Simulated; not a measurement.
# Cr2O4H2, r2SCAN: a self-consistent calculation at fixed positions

Program: an electronic-structure code (development build), plane waves with its own PAW datasets. The cell is strained, with displaced atoms. It was generated, and needn't be a real material.

## Input

Lengths are in Å, energies in eV and positions fractional. Keys for the starting density, mixing and convergence are left out.

```yaml
crystal:
  lattice:
    - [4.934702, 0.04521, -0.015506]
    - [0.039965, 4.286934, 0.033068]
    - [-0.009552, 0.023043, 2.970647]
  atoms:
    - { symbol: Cr, position: [0.99255, 0.269883, 0.992958] }
    - { symbol: Cr, position: [0.511553, 0.725549, 0.53084] }
    - { symbol: O, position: [0.386703, 0.470504, 0.006563] }
    - { symbol: O, position: [0.879849, 0.515121, 0.497251] }
    - { symbol: O, position: [0.671052, 0.025002, 0.005745] }
    - { symbol: O, position: [0.163093, 0.968222, 0.522806] }
    - { symbol: H, position: [0.523478, 0.226398, 0.004611] }
    - { symbol: H, position: [0.025889, 0.774267, 0.498488] }
kpoints:
  mp_grid: { grid: [4, 4, 6], shift: [0.5, 0.5, 0.5] }
magnetization:
  spin_polarized: false
scf:
  occupations: { method: cold, width: 0.0359 }
  lower_state_search: "off"
hamiltonian:
  pseudopotentials: { kind: paw }
  xc: r2scan
basis:
  ecutwfc: 500
```

## Result

- Free energy: -9071.5186 eV per cell, -1133.9398 eV per atom (its zero depends on the PAW datasets)
- Energy extrapolated to zero smearing: -9071.5184 eV per cell
- Valence electrons: 54
- k-points at the start of the run: 48
- Spin: not polarised

Electrons near each atom are the smooth valence density's integral over a sphere (radii in Å: Cr 1.40, O 0.95, H 0.66). The spheres may overlap, only waves up to 11 Å⁻¹ are summed, and the values aren't ionic charges.

| Atom | Electrons |
|---|---|
| Cr 1 | 14.06 |
| Cr 2 | 13.92 |
| O 3 | 5.81 |
| O 4 | 5.83 |
| O 5 | 5.84 |
| O 6 | 5.84 |
| H 7 | 0.93 |
| H 8 | 0.91 |

Long-wave Fourier components of the smooth valence density, as the integral over the cell of the density times exp(-iG·r), in electrons:

| h k l | d, Å | Re | Im |
|---|---|---|---|
| 1 0 0 | 4.934 | 0.08 | 1.68 |
| 0 1 0 | 4.286 | -2.91 | -0.29 |
| 1 1 0 | 3.266 | 1.09 | -16.6 |
| 1 -1 0 | 3.206 | 0.04 | 16.0 |
| 0 0 1 | 2.970 | 0.20 | 2.40 |
| 1 0 -1 | 2.552 | 5.27 | 2.25 |
| 1 0 1 | 2.537 | 6.08 | 0.68 |
| 2 0 0 | 2.467 | 13.7 | 0.35 |
| 0 1 1 | 2.459 | -1.02 | -18.7 |
| 0 1 -1 | 2.424 | 1.65 | -19.1 |
| 1 1 1 | 2.206 | 2.45 | 10.8 |
| 1 -1 -1 | 2.196 | 0.16 | 9.96 |
| 1 1 -1 | 2.189 | -2.13 | 9.91 |
| 1 -1 1 | 2.162 | -2.08 | 10.6 |

This state isn't known to be the ground state. Spin polarisation was switched off, and a magnetic state may lie much lower.
